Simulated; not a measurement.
# Ag2Lu, r2SCAN: a self-consistent calculation at fixed positions

Program: an electronic-structure code (development build), plane waves with its own PAW datasets. The cell is a known structure type with other elements put in, then strained and with its atoms displaced. It was generated, and needn't be a real material.

## Input

Lengths are in Å, energies in eV and positions fractional. Keys for the starting density, mixing and convergence are left out.

```yaml
crystal:
  lattice:
    - [4.565422, 0.141914, -0.153748]
    - [-2.15981, 3.997892, 0.004074]
    - [-0.14583, -0.079733, 4.235312]
  atoms:
    - { symbol: Ag, position: [0.404216, 0.726404, 0.536667] }
    - { symbol: Ag, position: [0.633963, 0.312202, 0.503151] }
    - { symbol: Lu, position: [0.992715, 0.997207, 0.933924] }
kpoints:
  mp_grid: { grid: [5, 5, 4], shift: [0.5, 0.0, 0.0] }
magnetization:
  spin_polarized: false
scf:
  occupations: { method: fermi_dirac }
  lower_state_search: "off"
hamiltonian:
  pseudopotentials: { kind: paw }
  xc: r2scan
basis:
  ecutwfc: 500
```

## Result

- Free energy: -29950.7957 eV per cell, -9983.5986 eV per atom (its zero depends on the PAW datasets)
- Energy extrapolated to zero smearing: -29950.7685 eV per cell
- Valence electrons: 63
- k-points at the start of the run: 51
- Spin: not polarised

Electrons near each atom are the smooth valence density's integral over a sphere (radii in Å: Ag 1.40, Lu 1.40). The spheres may overlap, only waves up to 11 Å⁻¹ are summed, and the values aren't ionic charges.

| Atom | Electrons |
|---|---|
| Ag 1 | 18.25 |
| Ag 2 | 18.22 |
| Lu 3 | 22.57 |

Long-wave Fourier components of the smooth valence density, as its integral over the cell times exp(-iG·r), in electrons:

| h k l | d, Å | Re | Im |
|---|---|---|---|
| 0 0 1 | 4.226 | -11.9 | 11.9 |
| 1 0 0 | 4.075 | -2.80 | 3.65 |
| 0 1 0 | 4.061 | 11.8 | 1.33 |
| 1 -1 0 | 3.874 | 6.46 | 0.54 |
| 1 0 -1 | 3.052 | 33.3 | -6.15 |
| 0 1 -1 | 2.979 | 24.8 | -6.55 |
| 1 -1 -1 | 2.915 | 28.5 | -4.68 |
| 0 1 1 | 2.880 | 18.9 | 6.04 |
| 1 0 1 | 2.828 | 33.8 | 2.53 |
| 1 -1 1 | 2.800 | 22.8 | 6.04 |
| 1 1 0 | 2.390 | 31.4 | -3.20 |
| 2 -1 0 | 2.276 | 32.1 | -1.11 |
| 1 -2 0 | 2.268 | 33.2 | 2.49 |
| 1 1 -1 | 2.140 | -3.35 | -2.76 |

This state isn't known to be the ground state.
